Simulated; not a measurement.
# Ag2CdMgLu2Si2Au2, a composed functional: a self-consistent calculation at fixed positions

Program: an electronic-structure code (development build), plane waves with its own PAW datasets. The cell is a stack of two films. It was generated, and needn't be a real material.

## Input

Lengths are in Å, energies in eV and positions fractional. Keys for the starting density, mixing and convergence are left out.

```yaml
crystal:
  lattice:
    - [4.529425, -0.013246, -0.031933]
    - [2.276184, -3.901673, -0.031674]
    - [-0.08036, 0.045644, 11.240488]
  atoms:
    - { symbol: Ag, position: [0.948973, 0.378363, 0.053066] }
    - { symbol: Ag, position: [0.614035, 0.066, 0.230011] }
    - { symbol: Cd, position: [0.028287, 0.384582, 0.317673] }
    - { symbol: Mg, position: [0.350863, 0.697285, 0.157318] }
    - { symbol: Lu, position: [0.450522, 0.312465, 0.641416] }
    - { symbol: Lu, position: [0.474757, 0.372015, 0.933081] }
    - { symbol: Si, position: [0.805026, 0.710347, 0.825876] }
    - { symbol: Si, position: [0.820263, 0.641058, 0.482731] }
    - { symbol: Au, position: [0.162598, 0.000611, 0.785876] }
    - { symbol: Au, position: [0.096233, 0.052466, 0.513342] }
kpoints:
  mp_grid: { grid: [5, 5, 2], shift: [0.0, 0.5, 0.5] }
magnetization:
  spin_polarized: false
scf:
  occupations: { method: gaussian, width: 0.0274 }
  lower_state_search: "off"
hamiltonian:
  pseudopotentials: { kind: paw }
  xc:
    exchange: { pbe: { weight: 1.0, kappa: 0.554, mu: 0.1932 } }
    correlation: { pbe: { weight: 1.0, beta: 0.0696 } }
basis:
  ecutwfc: 420
```

## Result

- Free energy: -82094.9903 eV per cell, -8209.4990 eV per atom (its zero depends on the PAW datasets)
- Energy extrapolated to zero smearing: -82094.9891 eV per cell
- Valence electrons: 164
- k-points at the start of the run: 25
- Spin: not polarised

Electrons near each atom are the smooth valence density's integral over a sphere (radii in Å: Ag 1.40, Cd 1.40, Mg 1.40, Lu 1.40, Si 1.40, Au 1.40). The spheres may overlap, only waves up to 11 Å⁻¹ are summed, and the values aren't ionic charges.

| Atom | Electrons |
|---|---|
| Ag 1 | 18.24 |
| Ag 2 | 18.17 |
| Cd 3 | 19.20 |
| Mg 4 | 9.15 |
| Lu 5 | 22.85 |
| Lu 6 | 23.09 |
| Si 7 | 3.36 |
| Si 8 | 3.74 |
| Au 9 | 17.98 |
| Au 10 | 18.06 |

Long-wave Fourier components of the smooth valence density, as its integral over the cell times exp(-iG·r), in electrons:

| h k l | d, Å | Re | Im |
|---|---|---|---|
| 0 0 1 | 11.239 | 7.73 | 0.87 |
| 0 0 2 | 5.620 | -5.38 | -7.16 |
| 1 1 0 | 3.925 | 5.80 | 1.62 |
| 1 0 0 | 3.906 | -3.98 | -20.4 |
| 0 1 0 | 3.895 | -6.58 | -52.4 |
| 0 0 3 | 3.747 | 7.02 | 23.3 |
| 1 1 -1 | 3.725 | 15.1 | -23.1 |
| 1 0 -1 | 3.699 | -32.7 | 25.3 |
| 0 1 -1 | 3.689 | -27.6 | -5.40 |
| 1 1 1 | 3.687 | -3.70 | 28.5 |
| 1 0 1 | 3.680 | 6.67 | -8.47 |
| 0 1 1 | 3.671 | -14.8 | 6.34 |
| 1 1 -2 | 3.243 | 4.72 | -5.94 |
| 1 0 -2 | 3.220 | 8.27 | -13.0 |

This state isn't known to be the ground state.
